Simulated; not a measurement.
# Er2Ge4Rh4, PBE +U: a self-consistent calculation at fixed positions

Program: an electronic-structure code (development build), plane waves with its own PAW datasets. The cell is a known structure type with other elements put in, at an estimated volume. It was generated, and needn't be a real material.

## Input

Lengths are in Å, energies in eV and positions fractional. Keys for the starting density, mixing and convergence are left out.

```yaml
crystal:
  lattice:
    - [4.12664933, 4.12664933, 0.0]
    - [-4.12664933, 4.12664933, 0.0]
    - [2.06332417, 2.06332417, -4.8482967]
  atoms:
    - { symbol: Er, position: [0.0, 0.0, 0.0], spin: 3.0 }
    - { symbol: Er, position: [0.5, 0.5, 0.0], spin: 3.0 }
    - { symbol: Ge, position: [0.375, 0.0, 0.25], spin: 0.0 }
    - { symbol: Ge, position: [0.875, 0.5, 0.25], spin: 0.0 }
    - { symbol: Ge, position: [0.125, 0.5, 0.75], spin: 0.0 }
    - { symbol: Ge, position: [0.625, 0.0, 0.75], spin: 0.0 }
    - { symbol: Rh, position: [0.0, 0.75, 0.5], spin: 1.0 }
    - { symbol: Rh, position: [0.5, 0.25, 0.5], spin: 1.0 }
    - { symbol: Rh, position: [0.0, 0.25, 0.5], spin: 1.0 }
    - { symbol: Rh, position: [0.5, 0.75, 0.5], spin: 1.0 }
kpoints:
  mp_grid: { grid: [4, 3, 4], shift: [0.0, 0.5, 0.0] }
magnetization:
  spin_polarized: true
  magnetic_field: -14.25
scf:
  occupations: { method: fermi_dirac, width: 0.0185 }
hamiltonian:
  pseudopotentials: { kind: paw }
  xc: pbe
  hubbard:
    projectors: all-electron-ortho-atomic
    sites:
      - { species: Er, l: f, u_eff: 5.88 }
      - { species: Rh, l: d, u_eff: 3.55 }
basis:
  ecutwfc: 420
```

## Result

- Free energy: -66963.1536 eV per cell, -6696.3154 eV per atom (its zero depends on the PAW datasets)
- Energy extrapolated to zero smearing: -66963.1493 eV per cell
- Valence electrons: 168
- k-points at the start of the run: 26 (the crystal's symmetry wasn't imposed)
- Spin: collinear
- Total spin moment of the cell: about -6.5 μB

Electrons near each atom are the smooth valence density's integral over a sphere (radii in Å: Er 1.40, Ge 1.40, Rh 1.40). The spheres may overlap, only waves up to 11 Å⁻¹ are summed, and the values aren't ionic charges. The spin moments are the program's own, from other spheres that don't overlap.

| Atom | Electrons | Spin moment, μB |
|---|---|---|
| Er 1 | 19.85 | -3.02 |
| Er 2 | 19.85 | -3.02 |
| Ge 3 | 13.58 | 0.00 |
| Ge 4 | 13.58 | 0.00 |
| Ge 5 | 13.58 | 0.00 |
| Ge 6 | 13.58 | 0.00 |
| Rh 7 | 16.70 | -0.09 |
| Rh 8 | 16.70 | -0.09 |
| Rh 9 | 16.70 | -0.09 |
| Rh 10 | 16.70 | -0.09 |

Long-wave Fourier components of the smooth valence density, as its integral over the cell times exp(-iG·r), in electrons:

| h k l | d, Å | Re | Im |
|---|---|---|---|
| 0 0 1 | 4.848 | -20.3 | 0.00 |
| 1 1 0 | 3.797 | 2.00 | 0.00 |
| 1 -1 0 | 3.797 | 2.00 | 0.00 |
| 1 1 1 | 3.797 | 2.01 | 0.00 |
| 1 -1 1 | 3.797 | 2.00 | 0.00 |
| 0 2 0 | 2.918 | 23.9 | 0.00 |
| 2 0 1 | 2.918 | 23.9 | 0.00 |
| 1 1 -1 | 2.545 | 50.0 | 0.00 |
| 1 -1 -1 | 2.545 | 50.0 | 0.00 |
| 1 1 2 | 2.545 | 50.0 | 0.00 |
| 1 -1 2 | 2.545 | 50.0 | 0.00 |
| 2 0 0 | 2.500 | 61.0 | 0.00 |
| 0 2 1 | 2.500 | 61.0 | 0.00 |
| 0 2 -1 | 2.500 | 61.0 | 0.00 |

This state isn't known to be the ground state. An open f shell has many self-consistent states, and a run often ends in a higher one.
